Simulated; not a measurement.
# S2O8Cs4Na2, r2SCAN: a self-consistent calculation at fixed positions

Program: an electronic-structure code (development build), plane waves with its own PAW datasets. The cell is a known structure type with other elements put in, at an estimated volume. It was generated, and needn't be a real material.

## Input

Lengths are in Å, energies in eV and positions fractional. Keys for the starting density, mixing and convergence are left out.

```yaml
crystal:
  lattice:
    - [8.513224, 0.0, 0.0]
    - [0.0, 6.331957, 0.0]
    - [-0.2892, 0.0, 6.224901]
  atoms:
    - { symbol: S, position: [0.2422, 0.25, 0.2907] }
    - { symbol: S, position: [0.7578, 0.75, 0.7093] }
    - { symbol: O, position: [0.4471, 0.25, 0.3004] }
    - { symbol: O, position: [0.5529, 0.75, 0.6996] }
    - { symbol: Cs, position: [0.5038, 0.25, 0.7994] }
    - { symbol: Cs, position: [0.4962, 0.75, 0.2006] }
    - { symbol: O, position: [0.1756, 0.25, 0.5503] }
    - { symbol: O, position: [0.8244, 0.75, 0.4497] }
    - { symbol: Na, position: [0.0236, 0.25, 0.8673] }
    - { symbol: Na, position: [0.9764, 0.75, 0.1327] }
    - { symbol: O, position: [0.83, 0.529, 0.8486] }
    - { symbol: O, position: [0.17, 0.029, 0.1514] }
    - { symbol: O, position: [0.17, 0.471, 0.1514] }
    - { symbol: O, position: [0.83, 0.971, 0.8486] }
    - { symbol: Cs, position: [0.8149, 0.25, 0.3435] }
    - { symbol: Cs, position: [0.1851, 0.75, 0.6565] }
kpoints:
  mp_grid: { grid: [2, 3, 3], shift: [0.5, 0.0, 0.5] }
magnetization:
  spin_polarized: false
scf:
  occupations: { method: fermi_dirac, width: 0.0401 }
  lower_state_search: "off"
hamiltonian:
  pseudopotentials: { kind: paw }
  xc: r2scan
basis:
  ecutwfc: 500
```

## Result

- Free energy: -32081.9845 eV per cell, -2005.1240 eV per atom (its zero depends on the PAW datasets)
- Energy extrapolated to zero smearing: -32081.9651 eV per cell
- Valence electrons: 114
- k-points at the start of the run: 6
- Spin: not polarised

Electrons near each atom are the smooth valence density's integral over a sphere (radii in Å: S 1.32, O 0.95, Cs 1.40, Na 1.40). The spheres may overlap, only waves up to 11 Å⁻¹ are summed, and the values aren't ionic charges.

| Atom | Electrons |
|---|---|
| S 1 | 6.48 |
| S 2 | 6.48 |
| O 3 | 5.63 |
| O 4 | 5.63 |
| Cs 5 | 6.69 |
| Cs 6 | 6.69 |
| O 7 | 5.65 |
| O 8 | 5.65 |
| Na 9 | 8.30 |
| Na 10 | 8.30 |
| O 11 | 5.63 |
| O 12 | 5.63 |
| O 13 | 5.63 |
| O 14 | 5.63 |
| Cs 15 | 6.68 |
| Cs 16 | 6.68 |

Long-wave Fourier components of the smooth valence density, as its integral over the cell times exp(-iG·r), in electrons:

| h k l | d, Å | Re | Im |
|---|---|---|---|
| 1 0 0 | 8.504 | 13.6 | 0.00 |
| 0 0 1 | 6.225 | 4.09 | 0.00 |
| 1 0 -1 | 5.138 | 22.8 | 0.00 |
| 1 1 0 | 5.079 | -16.7 | 0.00 |
| 1 -1 0 | 5.079 | 16.7 | 0.00 |
| 1 0 1 | 4.915 | -4.90 | 0.00 |
| 0 1 1 | 4.439 | -4.69 | 0.00 |
| 0 1 -1 | 4.439 | 4.69 | 0.00 |
| 2 0 0 | 4.252 | 1.13 | 0.00 |
| 1 1 -1 | 3.990 | -4.30 | 0.00 |
| 1 -1 -1 | 3.990 | 4.30 | 0.00 |
| 1 1 1 | 3.883 | 11.7 | 0.00 |
| 1 -1 1 | 3.883 | -11.7 | 0.00 |
| 2 0 -1 | 3.590 | 10.7 | 0.00 |

This state isn't known to be the ground state.
